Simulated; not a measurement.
# IrSn, a composed functional: a self-consistent calculation at fixed positions

Program: an electronic-structure code (development build), plane waves with its own PAW datasets. The cell is a known structure type with other elements put in, at an estimated volume. It was generated, and needn't be a real material.

## Input

Lengths are in Å, energies in eV and positions fractional. Keys for the starting density, mixing and convergence are left out.

```yaml
crystal:
  lattice:
    - [3.240881, 0.0, 0.0]
    - [0.0, 3.240881, 0.0]
    - [0.0, 0.0, 3.240881]
  atoms:
    - { symbol: Ir, position: [0.5, 0.5, 0.5] }
    - { symbol: Sn, position: [0.0, 0.0, 0.0] }
kpoints:
  mp_grid: { grid: [6, 6, 6], shift: [0.5, 0.5, 0.5] }
magnetization:
  spin_polarized: false
scf:
  occupations: { method: fermi_dirac }
  lower_state_search: "off"
hamiltonian:
  pseudopotentials: { kind: paw }
  xc: { exchange: slater, correlation: lda }
basis:
  ecutwfc: 420
```

## Result

- Free energy: -17542.7388 eV per cell, -8771.3694 eV per atom (its zero depends on the PAW datasets)
- Energy extrapolated to zero smearing: -17542.6993 eV per cell
- Valence electrons: 31
- k-points at the start of the run: 10
- Spin: not polarised

Electrons near each atom are the smooth valence density's integral over a sphere (radii in Å: Ir 1.40, Sn 1.40). The spheres may overlap, only waves up to 11 Å⁻¹ are summed, and the values aren't ionic charges.

| Atom | Electrons |
|---|---|
| Ir 1 | 16.02 |
| Sn 2 | 12.49 |

Long-wave Fourier components of the smooth valence density, as the integral over the cell of the density times exp(-iG·r), in electrons:

| h k l | d, Å | Re | Im |
|---|---|---|---|
| 0 0 1 | 3.241 | -2.05 | 0.00 |
| 0 1 0 | 3.241 | -2.05 | 0.00 |
| 1 0 0 | 3.241 | -2.05 | 0.00 |
| 0 1 1 | 2.292 | 13.3 | 0.00 |
| 0 1 -1 | 2.292 | 13.3 | 0.00 |
| 1 0 1 | 2.292 | 13.3 | 0.00 |
| 1 0 -1 | 2.292 | 13.3 | 0.00 |
| 1 1 0 | 2.292 | 13.3 | 0.00 |
| 1 -1 0 | 2.292 | 13.3 | 0.00 |
| 1 1 1 | 1.871 | -0.22 | 0.00 |
| 1 1 -1 | 1.871 | -0.22 | 0.00 |
| 1 -1 1 | 1.871 | -0.22 | 0.00 |
| 1 -1 -1 | 1.871 | -0.22 | 0.00 |
| 0 0 2 | 1.620 | 7.35 | 0.00 |

This state isn't known to be the ground state.
